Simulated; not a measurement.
# GeSe4LaLi2, PBEsol: a self-consistent calculation at fixed positions

Program: an electronic-structure code (development build), plane waves with its own PAW datasets. The cell is a known structure type with other elements put in, at an estimated volume. It was generated, and needn't be a real material.

## Input

Lengths are in Å, energies in eV and positions fractional. Keys for the starting density, mixing and convergence are left out.

```yaml
crystal:
  lattice:
    - [-3.372837, 3.372837, 3.996157]
    - [3.372837, -3.372837, 3.996157]
    - [3.372837, 3.372837, -3.996157]
  atoms:
    - { symbol: Ge, position: [0.5, 0.5, 0.0] }
    - { symbol: Se, position: [0.14205, 0.53335, 0.0] }
    - { symbol: Se, position: [0.46665, 0.46665, 0.6087] }
    - { symbol: Se, position: [0.53335, 0.14205, 0.0] }
    - { symbol: Se, position: [0.85795, 0.85795, 0.3913] }
    - { symbol: La, position: [0.0, 0.0, 0.0] }
    - { symbol: Li, position: [0.75, 0.25, 0.5] }
    - { symbol: Li, position: [0.25, 0.75, 0.5] }
kpoints:
  mp_grid: { grid: [4, 4, 4], shift: [0.5, 0.5, 0.5] }
magnetization:
  spin_polarized: false
scf:
  occupations: { method: gaussian, width: 0.0153 }
  lower_state_search: "off"
hamiltonian:
  pseudopotentials: { kind: paw }
  xc: pbesol
basis:
  ecutwfc: 420
```

## Result

- Free energy: -32525.6636 eV per cell, -4065.7080 eV per atom (its zero depends on the PAW datasets)
- Energy extrapolated to zero smearing: -32525.6626 eV per cell
- Valence electrons: 95
- k-points at the start of the run: 11
- Spin: not polarised

Electrons near each atom are the smooth valence density's integral over a sphere (radii in Å: Ge 1.40, Se 1.40, La 1.40, Li 1.40). The spheres may overlap, only waves up to 11 Å⁻¹ are summed, and the values aren't ionic charges.

| Atom | Electrons |
|---|---|
| Ge 1 | 13.47 |
| Se 2 | 15.18 |
| Se 3 | 15.18 |
| Se 4 | 15.18 |
| Se 5 | 15.18 |
| La 6 | 8.11 |
| Li 7 | 2.84 |
| Li 8 | 2.84 |

Long-wave Fourier components of the smooth valence density, as its integral over the cell times exp(-iG·r), in electrons:

| h k l | d, Å | Re | Im |
|---|---|---|---|
| 0 1 0 | 5.155 | -14.3 | 0.00 |
| 0 1 -1 | 5.155 | -14.3 | 0.00 |
| 1 0 0 | 5.155 | -14.3 | 0.00 |
| 1 0 -1 | 5.155 | -14.3 | 0.00 |
| 0 0 1 | 4.770 | 20.1 | 0.00 |
| 1 -1 0 | 4.770 | 20.1 | 0.00 |
| 1 1 -1 | 3.996 | -10.5 | 0.00 |
| 1 -1 1 | 3.373 | -17.5 | 0.00 |
| 1 -1 -1 | 3.373 | -17.5 | 0.00 |
| 0 2 -1 | 3.063 | 15.3 | -35.1 |
| 1 1 0 | 3.063 | 15.3 | 35.1 |
| 1 1 -2 | 3.063 | 15.3 | 35.1 |
| 2 0 -1 | 3.063 | 15.3 | -35.1 |
| 0 1 1 | 2.822 | 0.03 | -21.3 |

This state isn't known to be the ground state.
